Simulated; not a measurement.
# Ge4K4Br2, r2SCAN: a self-consistent calculation at fixed positions

Program: an electronic-structure code (development build), plane waves with its own PAW datasets. The cell is a known structure type with other elements put in, then strained and with its atoms displaced. It was generated, and needn't be a real material.

## Input

Lengths are in Å, energies in eV and positions fractional. Keys for the starting density, mixing and convergence are left out.

```yaml
crystal:
  lattice:
    - [8.137646, 0.058264, -0.148722]
    - [0.058264, 8.353594, 0.139976]
    - [-0.087656, 0.082501, 4.775064]
  atoms:
    - { symbol: Ge, position: [0.380769, 0.881412, 0.000724] }
    - { symbol: Ge, position: [0.113397, 0.380681, 0.000181] }
    - { symbol: Ge, position: [0.618403, 0.123592, 0.993932] }
    - { symbol: Ge, position: [0.885387, 0.615569, 0.00052] }
    - { symbol: K, position: [0.177162, 0.678328, 0.491158] }
    - { symbol: K, position: [0.315818, 0.184498, 0.491714] }
    - { symbol: K, position: [0.820522, 0.322386, 0.493083] }
    - { symbol: K, position: [0.677497, 0.82165, 0.495726] }
    - { symbol: Br, position: [0.99763, 0.999095, 0.001996] }
    - { symbol: Br, position: [0.500973, 0.502959, 0.997026] }
kpoints:
  mp_grid: { grid: [3, 2, 4], shift: [0.5, 0.0, 0.5] }
magnetization:
  spin_polarized: false
scf:
  occupations: { method: fermi_dirac }
  lower_state_search: "off"
hamiltonian:
  pseudopotentials: { kind: paw }
  xc: r2scan
basis:
  ecutwfc: 500
```

## Result

- Free energy: -28968.4281 eV per cell, -2896.8428 eV per atom (its zero depends on the PAW datasets)
- Energy extrapolated to zero smearing: -28968.2886 eV per cell
- Valence electrons: 106
- k-points at the start of the run: 12
- Spin: not polarised

Electrons near each atom are the smooth valence density's integral over a sphere (radii in Å: Ge 1.40, K 1.40, Br 1.40). The spheres may overlap, only waves up to 11 Å⁻¹ are summed, and the values aren't ionic charges.

| Atom | Electrons |
|---|---|
| Ge 1 | 12.57 |
| Ge 2 | 12.64 |
| Ge 3 | 12.58 |
| Ge 4 | 12.64 |
| K 5 | 7.82 |
| K 6 | 7.83 |
| K 7 | 7.82 |
| K 8 | 7.82 |
| Br 9 | 5.99 |
| Br 10 | 6.00 |

Long-wave Fourier components of the smooth valence density, as its integral over the cell times exp(-iG·r), in electrons:

| h k l | d, Å | Re | Im |
|---|---|---|---|
| 0 1 0 | 8.349 | -0.74 | -0.50 |
| 1 0 0 | 8.133 | 0.77 | 0.06 |
| 1 1 0 | 5.870 | -21.1 | -0.37 |
| 1 -1 0 | 5.782 | -22.0 | -0.07 |
| 0 0 1 | 4.771 | 30.2 | -0.84 |
| 0 1 1 | 4.205 | 0.11 | -0.02 |
| 1 0 -1 | 4.183 | 0.87 | 0.69 |
| 0 2 0 | 4.175 | -3.81 | 0.26 |
| 0 1 -1 | 4.082 | -0.45 | -0.49 |
| 2 0 0 | 4.066 | -2.19 | -0.34 |
| 1 0 1 | 4.050 | -0.18 | -0.35 |
| 1 -1 -1 | 3.774 | -11.6 | -0.43 |
| 1 2 0 | 3.737 | 13.0 | 0.37 |
| 1 1 -1 | 3.707 | -9.97 | -0.52 |

This state isn't known to be the ground state.
